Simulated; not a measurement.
# Tl2In2F4, PBE: a self-consistent calculation at fixed positions

Program: an electronic-structure code (development build), plane waves with its own PAW datasets. The cell is a known structure type with other elements put in, at an estimated volume. It was generated, and needn't be a real material.

## Input

Lengths are in Å, energies in eV and positions fractional. Keys for the starting density, mixing and convergence are left out.

```yaml
crystal:
  lattice:
    - [-3.633743, 3.633743, 3.07204]
    - [3.633743, -3.633743, 3.07204]
    - [3.633743, 3.633743, -3.07204]
  atoms:
    - { symbol: Tl, position: [0.25, 0.25, 0.0] }
    - { symbol: Tl, position: [0.75, 0.75, 0.0] }
    - { symbol: In, position: [0.75, 0.25, 0.5] }
    - { symbol: In, position: [0.25, 0.75, 0.5] }
    - { symbol: F, position: [0.6813, 0.1813, 0.8626] }
    - { symbol: F, position: [0.1813, 0.3187, 0.5] }
    - { symbol: F, position: [0.3187, 0.8187, 0.1374] }
    - { symbol: F, position: [0.8187, 0.6813, 0.5] }
kpoints:
  mp_grid: { grid: [4, 4, 4], shift: [0.0, 0.0, 0.0] }
magnetization:
  spin_polarized: false
scf:
  occupations: { method: fermi_dirac, width: 0.1061 }
  lower_state_search: "off"
hamiltonian:
  pseudopotentials: { kind: paw }
  xc: pbe
basis:
  ecutwfc: 420
```

## Result

- Free energy: -37317.9465 eV per cell, -4664.7433 eV per atom (its zero depends on the PAW datasets)
- Energy extrapolated to zero smearing: -37317.9187 eV per cell
- Valence electrons: 80
- k-points at the start of the run: 13
- Spin: not polarised

Electrons near each atom are the smooth valence density's integral over a sphere (radii in Å: Tl 1.40, In 1.40, F 0.96). The spheres may overlap, only waves up to 11 Å⁻¹ are summed, and the values aren't ionic charges.

| Atom | Electrons |
|---|---|
| Tl 1 | 11.15 |
| Tl 2 | 11.15 |
| In 3 | 11.31 |
| In 4 | 11.31 |
| F 5 | 6.64 |
| F 6 | 6.64 |
| F 7 | 6.64 |
| F 8 | 6.64 |

Long-wave Fourier components of the smooth valence density, as its integral over the cell times exp(-iG·r), in electrons:

| h k l | d, Å | Re | Im |
|---|---|---|---|
| 0 0 1 | 5.139 | -5.13 | 0.00 |
| 1 -1 0 | 5.139 | -5.13 | 0.00 |
| 1 -1 1 | 3.634 | 18.3 | 0.00 |
| 1 -1 -1 | 3.634 | 18.3 | 0.00 |
| 1 1 -1 | 3.072 | -7.02 | 0.00 |
| 0 1 1 | 2.873 | 14.8 | 0.00 |
| 0 1 -2 | 2.873 | -14.8 | 0.00 |
| 1 0 1 | 2.873 | -14.8 | 0.00 |
| 1 0 -2 | 2.873 | 14.8 | 0.00 |
| 1 -2 0 | 2.873 | -14.8 | 0.00 |
| 1 -2 1 | 2.873 | 14.8 | 0.00 |
| 2 -1 0 | 2.873 | 14.8 | 0.00 |
| 2 -1 -1 | 2.873 | -14.8 | 0.00 |
| 0 2 -1 | 2.637 | -2.04 | 0.00 |

This state isn't known to be the ground state.
